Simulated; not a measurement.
# Pr2SO2, PBE: a self-consistent calculation at fixed positions

Program: an electronic-structure code (development build), plane waves with its own PAW datasets. The cell is a known structure type with other elements put in, then strained and with its atoms displaced. It was generated, and needn't be a real material.

## Input

Lengths are in Å, energies in eV and positions fractional. Keys for the starting density, mixing and convergence are left out.

```yaml
crystal:
  lattice:
    - [1.978633, 3.405912, 0.016265]
    - [-1.978394, 3.405774, -0.010168]
    - [0.046066, 0.006135, 7.108551]
  atoms:
    - { symbol: Pr, position: [0.343025, 0.351169, 0.279684] }
    - { symbol: Pr, position: [0.65843, 0.662225, 0.715989] }
    - { symbol: S, position: [0.010865, 0.985685, 0.000828] }
    - { symbol: O, position: [0.300763, 0.358547, 0.625939] }
    - { symbol: O, position: [0.652859, 0.677941, 0.371446] }
kpoints:
  mp_grid: { grid: [5, 5, 3], shift: [0.5, 0.5, 0.5] }
magnetization:
  spin_polarized: false
scf:
  occupations: { method: fermi_dirac }
  lower_state_search: "off"
hamiltonian:
  pseudopotentials: { kind: paw }
  xc: pbe
basis:
  ecutwfc: 420
```

## Result

- Free energy: -15915.2259 eV per cell, -3183.0452 eV per atom (its zero depends on the PAW datasets)
- Energy extrapolated to zero smearing: -15914.8028 eV per cell
- Valence electrons: 44
- k-points at the start of the run: 38
- Spin: not polarised

Electrons near each atom are the smooth valence density's integral over a sphere (radii in Å: Pr 1.40, S 1.32, O 0.95). The spheres may overlap, only waves up to 11 Å⁻¹ are summed, and the values aren't ionic charges.

| Atom | Electrons |
|---|---|
| Pr 1 | 10.43 |
| Pr 2 | 10.43 |
| S 3 | 5.34 |
| O 4 | 5.67 |
| O 5 | 5.67 |

Long-wave Fourier components of the smooth valence density, as the integral over the cell of the density times exp(-iG·r), in electrons:

| h k l | d, Å | Re | Im |
|---|---|---|---|
| 0 0 1 | 7.108 | -7.04 | -0.15 |
| 0 0 2 | 3.554 | -9.57 | -0.39 |
| 1 0 0 | 3.421 | -8.37 | -0.85 |
| 0 1 0 | 3.421 | -9.42 | 1.23 |
| 1 1 0 | 3.406 | -6.89 | 0.15 |
| 1 0 1 | 3.098 | 3.26 | 1.08 |
| 0 1 -1 | 3.095 | 11.6 | -0.07 |
| 1 1 1 | 3.074 | 11.8 | -0.42 |
| 0 1 1 | 3.070 | 3.66 | -0.49 |
| 1 1 -1 | 3.069 | 2.22 | 0.87 |
| 1 0 -1 | 3.068 | 10.6 | -0.79 |
| 1 0 2 | 2.480 | 1.80 | -1.10 |
| 0 1 -2 | 2.478 | 9.89 | -0.82 |
| 1 1 2 | 2.461 | 8.40 | 0.34 |

This state isn't known to be the ground state. Spin polarisation was switched off, and a magnetic state may lie much lower.
